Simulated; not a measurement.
# Hf2Si2Te2, PBE: a self-consistent calculation at fixed positions

Program: an electronic-structure code (development build), plane waves with its own PAW datasets. The cell is disordered. It was generated, and needn't be a real material.

## Input

Lengths are in Å, energies in eV and positions fractional. Keys for the starting density, mixing and convergence are left out.

```yaml
crystal:
  lattice:
    - [5.620149, 0.547522, -0.026595]
    - [-0.913019, 5.633217, 0.308676]
    - [1.268493, 0.507952, 4.30422]
  atoms:
    - { symbol: Hf, position: [0.398238, 0.779507, 0.520102] }
    - { symbol: Hf, position: [0.002042, 0.043049, 0.257595] }
    - { symbol: Si, position: [0.378636, 0.273092, 0.644061] }
    - { symbol: Si, position: [0.199347, 0.522973, 0.125866] }
    - { symbol: Te, position: [0.758095, 0.766664, 0.891363] }
    - { symbol: Te, position: [0.792053, 0.304385, 0.79532] }
kpoints:
  mp_grid: { grid: [4, 3, 4], shift: [0.0, 0.5, 0.5] }
magnetization:
  spin_polarized: false
scf:
  occupations: { method: fermi_dirac }
  lower_state_search: "off"
hamiltonian:
  pseudopotentials: { kind: paw }
  xc: pbe
basis:
  ecutwfc: 420
```

## Result

- Free energy: -46673.3103 eV per cell, -7778.8851 eV per atom (its zero depends on the PAW datasets)
- Energy extrapolated to zero smearing: -46673.2301 eV per cell
- Valence electrons: 92
- k-points at the start of the run: 24
- Spin: not polarised

Electrons near each atom are the smooth valence density's integral over a sphere (radii in Å: Hf 1.40, Si 1.40, Te 1.40). The spheres may overlap, only waves up to 11 Å⁻¹ are summed, and the values aren't ionic charges.

| Atom | Electrons |
|---|---|
| Hf 1 | 23.88 |
| Hf 2 | 23.87 |
| Si 3 | 3.15 |
| Si 4 | 3.16 |
| Te 5 | 14.24 |
| Te 6 | 14.22 |

Long-wave Fourier components of the smooth valence density, as its integral over the cell times exp(-iG·r), in electrons:

| h k l | d, Å | Re | Im |
|---|---|---|---|
| 0 1 0 | 5.646 | 19.8 | 14.6 |
| 1 0 0 | 5.383 | 7.40 | 7.71 |
| 0 0 1 | 4.284 | -8.88 | 0.93 |
| 1 -1 0 | 4.111 | 5.41 | 19.5 |
| 1 0 1 | 3.974 | 0.83 | 2.98 |
| 1 1 0 | 3.711 | 24.3 | -24.5 |
| 0 1 1 | 3.673 | -8.75 | -32.1 |
| 1 1 1 | 3.339 | -12.5 | 1.10 |
| 0 1 -1 | 3.201 | -1.75 | 7.21 |
| 1 -1 1 | 3.167 | 20.9 | -31.8 |
| 1 0 -1 | 2.953 | 28.0 | 36.6 |
| 0 2 0 | 2.823 | -16.8 | 4.86 |
| 1 -1 -1 | 2.799 | 10.9 | 9.23 |
| 2 0 0 | 2.691 | 4.31 | 20.5 |

This state isn't known to be the ground state.
